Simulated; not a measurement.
# Te3O10, PBE: a self-consistent calculation at fixed positions

Program: an electronic-structure code (development build), plane waves with its own PAW datasets. The cell is a crystal's, with a point defect. It was generated, and needn't be a real material.

## Input

Lengths are in Å, energies in eV and positions fractional. Keys for the starting density, mixing and convergence are left out.

```yaml
crystal:
  lattice:
    - [5.398509, -0.006801, -0.004009]
    - [-0.00595, 4.650945, 0.041505]
    - [-2.052068, 0.070548, 7.747723]
  atoms:
    - { symbol: Te, position: [0.258721, 0.995977, 0.011302] }
    - { symbol: Te, position: [0.742888, 0.482923, 0.995029] }
    - { symbol: O, position: [0.163933, 0.207066, 0.795101] }
    - { symbol: O, position: [0.844472, 0.702462, 0.205763] }
    - { symbol: O, position: [0.027793, 0.262318, 0.097101] }
    - { symbol: O, position: [0.973394, 0.767386, 0.902998] }
    - { symbol: O, position: [0.658302, 0.324276, 0.774944] }
    - { symbol: O, position: [0.346907, 0.825174, 0.231665] }
    - { symbol: Te, position: [0.144253, 0.615448, 0.385073] }
    - { symbol: O, position: [0.532178, 0.263354, 0.093682] }
    - { symbol: O, position: [0.465027, 0.772081, 0.909249] }
    - { symbol: O, position: [0.872862, 0.466917, 0.506578] }
    - { symbol: O, position: [0.130445, 0.964598, 0.490926] }
kpoints:
  mp_grid: { grid: [4, 4, 3], shift: [0.5, 0.5, 0.0] }
magnetization:
  spin_polarized: false
scf:
  occupations: { method: fermi_dirac }
  lower_state_search: "off"
hamiltonian:
  pseudopotentials: { kind: paw }
  xc: pbe
basis:
  ecutwfc: 420
```

## Result

- Free energy: -26591.5524 eV per cell, -2045.5040 eV per atom (its zero depends on the PAW datasets)
- Energy extrapolated to zero smearing: -26591.3121 eV per cell
- Valence electrons: 108
- k-points at the start of the run: 24
- Spin: not polarised

Electrons near each atom are the smooth valence density's integral over a sphere (radii in Å: Te 1.40, O 0.95). The spheres may overlap, only waves up to 11 Å⁻¹ are summed, and the values aren't ionic charges.

| Atom | Electrons |
|---|---|
| Te 1 | 15.41 |
| Te 2 | 15.38 |
| O 3 | 5.42 |
| O 4 | 5.77 |
| O 5 | 5.82 |
| O 6 | 5.70 |
| O 7 | 5.49 |
| O 8 | 5.73 |
| Te 9 | 14.55 |
| O 10 | 5.86 |
| O 11 | 5.77 |
| O 12 | 5.29 |
| O 13 | 5.50 |

Long-wave Fourier components of the smooth valence density, as its integral over the cell times exp(-iG·r), in electrons:

| h k l | d, Å | Re | Im |
|---|---|---|---|
| 0 0 1 | 7.745 | 30.0 | -10.1 |
| 1 0 0 | 5.218 | 13.9 | -10.2 |
| 1 0 -1 | 4.957 | -5.66 | 12.4 |
| 0 1 0 | 4.650 | -8.47 | 7.07 |
| 0 1 1 | 4.018 | 18.4 | -3.45 |
| 0 1 -1 | 3.956 | -5.49 | -9.89 |
| 1 0 1 | 3.889 | -19.5 | 2.13 |
| 0 0 2 | 3.873 | 22.1 | 10.4 |
| 1 0 -2 | 3.581 | -2.48 | -7.35 |
| 1 1 0 | 3.475 | 2.69 | -22.3 |
| 1 -1 0 | 3.468 | -13.1 | -31.1 |
| 1 -1 -1 | 3.408 | 7.32 | -25.8 |
| 1 1 -1 | 3.376 | -7.34 | -24.7 |
| 0 1 2 | 3.002 | -16.5 | -5.98 |

This state isn't known to be the ground state.
